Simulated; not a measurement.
# O4Re2Fe2, a composed functional: a self-consistent calculation at fixed positions

Program: an electronic-structure code (development build), plane waves with its own PAW datasets. The cell is a known structure type with other elements put in, at an estimated volume. It was generated, and needn't be a real material.

## Input

Lengths are in Å, energies in eV and positions fractional. Keys for the starting density, mixing and convergence are left out.

```yaml
crystal:
  lattice:
    - [3.0856253, 0.0, 0.0]
    - [-1.54281265, 2.6722328, 0.0]
    - [0.0, 0.0, 11.63997573]
  atoms:
    - { symbol: O, position: [0.3333, 0.6667, 0.0892] }
    - { symbol: O, position: [0.6666, 0.3333, 0.5892] }
    - { symbol: O, position: [0.3333, 0.6667, 0.4108] }
    - { symbol: O, position: [0.6667, 0.3334, 0.9108] }
    - { symbol: Re, position: [0.3333, 0.6667, 0.25] }
    - { symbol: Re, position: [0.6666, 0.3333, 0.75] }
    - { symbol: Fe, position: [0.0, 0.0, 0.0] }
    - { symbol: Fe, position: [0.0, 0.0, 0.5] }
kpoints:
  mp_grid: { grid: [7, 7, 2], shift: [0.0, 0.0, 0.5] }
magnetization:
  spin_polarized: false
scf:
  occupations: { method: methfessel_paxton, width: 0.0122 }
  lower_state_search: "off"
hamiltonian:
  pseudopotentials: { kind: paw }
  xc: { exchange: rpw86, correlation: vwn5 }
basis:
  ecutwfc: 420
```

## Result

- Free energy: -33449.2323 eV per cell, -4181.1540 eV per atom (its zero depends on the PAW datasets)
- Energy extrapolated to zero smearing: -33449.2322 eV per cell
- Valence electrons: 86
- k-points at the start of the run: 49
- Spin: not polarised

Electrons near each atom are the smooth valence density's integral over a sphere (radii in Å: O 0.95, Re 1.40, Fe 1.40). The spheres may overlap, only waves up to 11 Å⁻¹ are summed, and the values aren't ionic charges.

| Atom | Electrons |
|---|---|
| O 1 | 5.81 |
| O 2 | 5.81 |
| O 3 | 5.81 |
| O 4 | 5.81 |
| Re 5 | 13.89 |
| Re 6 | 13.89 |
| Fe 7 | 15.90 |
| Fe 8 | 15.90 |

Long-wave Fourier components of the smooth valence density, as its integral over the cell times exp(-iG·r), in electrons:

| h k l | d, Å | Re | Im |
|---|---|---|---|
| 0 0 2 | 5.820 | 13.4 | 0.00 |
| 0 0 4 | 2.910 | 27.7 | 0.00 |
| 0 1 0 | 2.672 | 6.08 | 0.00 |
| 1 0 0 | 2.672 | 6.08 | 0.00 |
| 1 -1 0 | 2.672 | 6.08 | 0.00 |
| 0 1 1 | 2.604 | 19.2 | 0.00 |
| 0 1 -1 | 2.604 | -19.2 | 0.00 |
| 1 0 1 | 2.604 | -19.2 | 0.00 |
| 1 0 -1 | 2.604 | 19.2 | 0.01 |
| 1 -1 1 | 2.604 | 19.2 | 0.01 |
| 1 -1 -1 | 2.604 | -19.2 | -0.01 |
| 0 1 2 | 2.429 | 22.9 | 0.00 |
| 0 1 -2 | 2.429 | 22.9 | 0.00 |
| 1 0 2 | 2.429 | 22.9 | 0.00 |

This state isn't known to be the ground state.
